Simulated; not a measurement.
# Tm2, r2SCAN: a self-consistent calculation at fixed positions

Program: an electronic-structure code (development build), plane waves with its own PAW datasets. The cell matches entry 1540058 of the Crystallography Open Database, at 1.012 times its volume per atom.

## Input

Lengths are in Å, energies in eV and positions fractional. Keys for the starting density, mixing and convergence are left out.

```yaml
crystal:
  lattice:
    - [1.778091, 3.079742, 0.0]
    - [-1.778091, 3.079742, 0.0]
    - [0.0, 0.0, 5.592157]
  atoms:
    - { symbol: Tm, position: [0.3333, 0.3334, 0.25] }
    - { symbol: Tm, position: [0.6666, 0.6667, 0.75] }
kpoints:
  mp_grid: { grid: [6, 6, 3], shift: [0.0, 0.0, 0.5] }
magnetization:
  spin_polarized: false
scf:
  occupations: { method: fermi_dirac }
  lower_state_search: standard
hamiltonian:
  pseudopotentials: { kind: paw }
  xc: r2scan
basis:
  ecutwfc: 500
```

## Result

- Free energy: -25843.8633 eV per cell, -12921.9317 eV per atom (its zero depends on the PAW datasets)
- Energy extrapolated to zero smearing: -25843.5667 eV per cell
- Valence electrons: 46
- k-points at the start of the run: 56 (the crystal's symmetry wasn't imposed)
- Spin: not polarised

Electrons near each atom are the smooth valence density's integral over a sphere (radii in Å: Tm 1.40). The spheres may overlap, only waves up to 11 Å⁻¹ are summed, and the values aren't ionic charges.

| Atom | Electrons |
|---|---|
| Tm 1 | 20.90 |
| Tm 2 | 20.90 |

Long-wave Fourier components of the smooth valence density, as its integral over the cell times exp(-iG·r), in electrons:

| h k l | d, Å | Re | Im |
|---|---|---|---|
| 0 1 0 | 3.080 | -15.9 | 0.01 |
| 1 0 0 | 3.080 | -15.9 | 0.00 |
| 1 1 0 | 3.080 | -15.9 | 0.00 |
| 0 0 2 | 2.796 | -30.2 | 0.00 |
| 0 1 1 | 2.698 | -25.6 | 0.01 |
| 0 1 -1 | 2.698 | 25.6 | -0.01 |
| 1 0 1 | 2.698 | -25.6 | -0.01 |
| 1 0 -1 | 2.698 | 25.6 | 0.01 |
| 1 1 1 | 2.698 | 25.6 | 0.00 |
| 1 1 -1 | 2.698 | -25.6 | 0.00 |
| 0 1 2 | 2.070 | 12.2 | 0.00 |
| 0 1 -2 | 2.070 | 12.2 | 0.00 |
| 1 0 2 | 2.070 | 12.2 | 0.00 |
| 1 0 -2 | 2.070 | 12.2 | 0.00 |

This state isn't known to be the ground state.
